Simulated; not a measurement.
# V2N6Ca6, r2SCAN: a self-consistent calculation at fixed positions

Program: an electronic-structure code (development build), plane waves with its own PAW datasets. The cell is strained, with displaced atoms. It was generated, and needn't be a real material.

## Input

Lengths are in Å, energies in eV and positions fractional. Keys for the starting density, mixing and convergence are left out.

```yaml
crystal:
  lattice:
    - [4.389962, 5.072351, -0.005114]
    - [4.279859, -4.981724, -0.019176]
    - [0.014396, -0.00686, -4.956159]
  atoms:
    - { symbol: V, position: [0.298191, 0.699285, 0.746229] }
    - { symbol: V, position: [0.697715, 0.301883, 0.249188] }
    - { symbol: "N", position: [0.124615, 0.872471, 0.749007] }
    - { symbol: "N", position: [0.873031, 0.12489, 0.249992] }
    - { symbol: "N", position: [0.179063, 0.436185, 0.750926] }
    - { symbol: "N", position: [0.82055, 0.566077, 0.249361] }
    - { symbol: "N", position: [0.428095, 0.184144, 0.257664] }
    - { symbol: "N", position: [0.571106, 0.819084, 0.747086] }
    - { symbol: Ca, position: [0.10896, 0.892682, 0.240164] }
    - { symbol: Ca, position: [0.890688, 0.109822, 0.754611] }
    - { symbol: Ca, position: [0.598573, 0.832147, 0.249131] }
    - { symbol: Ca, position: [0.398714, 0.169712, 0.753903] }
    - { symbol: Ca, position: [0.830951, 0.599368, 0.750228] }
    - { symbol: Ca, position: [0.171681, 0.401381, 0.249303] }
kpoints:
  mp_grid: { grid: [3, 3, 4], shift: [0.0, 0.5, 0.0] }
magnetization:
  spin_polarized: false
scf:
  occupations: { method: methfessel_paxton, width: 0.0836 }
  lower_state_search: "off"
hamiltonian:
  pseudopotentials: { kind: paw }
  xc: r2scan
basis:
  ecutwfc: 500
```

## Result

- Free energy: -19090.4381 eV per cell, -1363.6027 eV per atom (its zero depends on the PAW datasets)
- Energy extrapolated to zero smearing: -19090.4381 eV per cell
- Valence electrons: 116
- k-points at the start of the run: 19
- Spin: not polarised

Electrons near each atom are the smooth valence density's integral over a sphere (radii in Å: V 1.40, N 1.02, Ca 1.40). The spheres may overlap, only waves up to 11 Å⁻¹ are summed, and the values aren't ionic charges.

| Atom | Electrons |
|---|---|
| V 1 | 13.55 |
| V 2 | 13.48 |
| N 3 | 5.03 |
| N 4 | 5.00 |
| N 5 | 4.91 |
| N 6 | 4.90 |
| N 7 | 4.87 |
| N 8 | 4.85 |
| Ca 9 | 8.61 |
| Ca 10 | 8.61 |
| Ca 11 | 8.59 |
| Ca 12 | 8.59 |
| Ca 13 | 8.60 |
| Ca 14 | 8.60 |

Long-wave Fourier components of the smooth valence density, as its integral over the cell times exp(-iG·r), in electrons:

| h k l | d, Å | Re | Im |
|---|---|---|---|
| 1 0 0 | 6.635 | 2.53 | -0.22 |
| 0 1 0 | 6.496 | 2.15 | 0.00 |
| 1 -1 0 | 5.026 | -10.9 | -0.23 |
| 0 0 1 | 4.956 | 0.49 | 0.01 |
| 1 1 0 | 4.334 | 4.10 | 0.42 |
| 1 0 1 | 3.975 | 16.5 | 0.55 |
| 1 0 -1 | 3.966 | -15.2 | -0.33 |
| 0 1 1 | 3.952 | -15.8 | -0.21 |
| 0 1 -1 | 3.929 | 16.6 | -0.13 |
| 1 -1 -1 | 3.534 | 6.22 | 0.04 |
| 1 -1 1 | 3.524 | -5.67 | -0.67 |
| 2 0 0 | 3.318 | -14.9 | -0.18 |
| 1 1 1 | 3.272 | 0.21 | -0.09 |
| 1 1 -1 | 3.253 | 0.47 | 0.05 |

This state isn't known to be the ground state.
